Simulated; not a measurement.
# P3Ba3O5, r2SCAN: a self-consistent calculation at fixed positions

Program: an electronic-structure code (development build), plane waves with its own PAW datasets. The cell is a crystal's, with a point defect. It was generated, and needn't be a real material.

## Input

Lengths are in Å, energies in eV and positions fractional. Keys for the starting density, mixing and convergence are left out.

```yaml
crystal:
  lattice:
    - [6.177528, 0.145952, 0.099806]
    - [-2.962366, 5.215065, 0.010829]
    - [0.114819, 0.080676, 6.921199]
  atoms:
    - { symbol: P, position: [0.489854, 0.996716, 0.332685] }
    - { symbol: P, position: [0.971235, 0.495659, 0.666011] }
    - { symbol: P, position: [0.51211, 0.494344, 0.984104] }
    - { symbol: Ba, position: [0.653955, 0.997104, 0.827326] }
    - { symbol: Ba, position: [0.996663, 0.65745, 0.168838] }
    - { symbol: Ba, position: [0.338631, 0.348263, 0.486272] }
    - { symbol: O, position: [0.420666, 0.211363, 0.156629] }
    - { symbol: O, position: [0.843496, 0.214544, 0.47875] }
    - { symbol: O, position: [0.793232, 0.589891, 0.816958] }
    - { symbol: O, position: [0.248463, 0.852424, 0.511278] }
    - { symbol: O, position: [0.568857, 0.800438, 0.170099] }
kpoints:
  mp_grid: { grid: [4, 4, 3], shift: [0.0, 0.5, 0.5] }
magnetization:
  spin_polarized: false
scf:
  occupations: { method: fermi_dirac }
  lower_state_search: "off"
hamiltonian:
  pseudopotentials: { kind: paw }
  xc: r2scan
basis:
  ecutwfc: 500
```

## Result

- Free energy: -23012.4558 eV per cell, -2092.0414 eV per atom (its zero depends on the PAW datasets)
- Energy extrapolated to zero smearing: -23012.3766 eV per cell
- Valence electrons: 75
- k-points at the start of the run: 24
- Spin: not polarised

Electrons near each atom are the smooth valence density's integral over a sphere (radii in Å: P 1.39, Ba 1.40, O 0.95). The spheres may overlap, only waves up to 11 Å⁻¹ are summed, and the values aren't ionic charges.

| Atom | Electrons |
|---|---|
| P 1 | 5.32 |
| P 2 | 4.97 |
| P 3 | 4.85 |
| Ba 4 | 7.45 |
| Ba 5 | 7.39 |
| Ba 6 | 7.42 |
| O 7 | 5.66 |
| O 8 | 5.57 |
| O 9 | 5.73 |
| O 10 | 5.66 |
| O 11 | 5.64 |

Long-wave Fourier components of the smooth valence density, as its integral over the cell times exp(-iG·r), in electrons:

| h k l | d, Å | Re | Im |
|---|---|---|---|
| 0 0 1 | 6.917 | -3.49 | -4.99 |
| 1 0 0 | 5.440 | -9.56 | 4.72 |
| 0 1 0 | 5.283 | -1.65 | 1.88 |
| 1 -1 0 | 5.222 | -8.61 | -5.09 |
| 1 0 1 | 4.361 | -15.0 | 16.0 |
| 0 1 1 | 4.244 | -3.00 | 4.34 |
| 1 -1 1 | 4.201 | 4.61 | -3.76 |
| 1 0 -1 | 4.197 | 2.34 | 3.06 |
| 0 1 -1 | 4.154 | -3.61 | 12.4 |
| 1 -1 -1 | 4.136 | 9.26 | -2.85 |
| 0 0 2 | 3.459 | 1.34 | -3.15 |
| 1 1 0 | 3.122 | -9.23 | 1.52 |
| 2 -1 0 | 3.085 | -15.0 | -7.27 |
| 1 -2 0 | 2.999 | -9.88 | 11.6 |

This state isn't known to be the ground state.
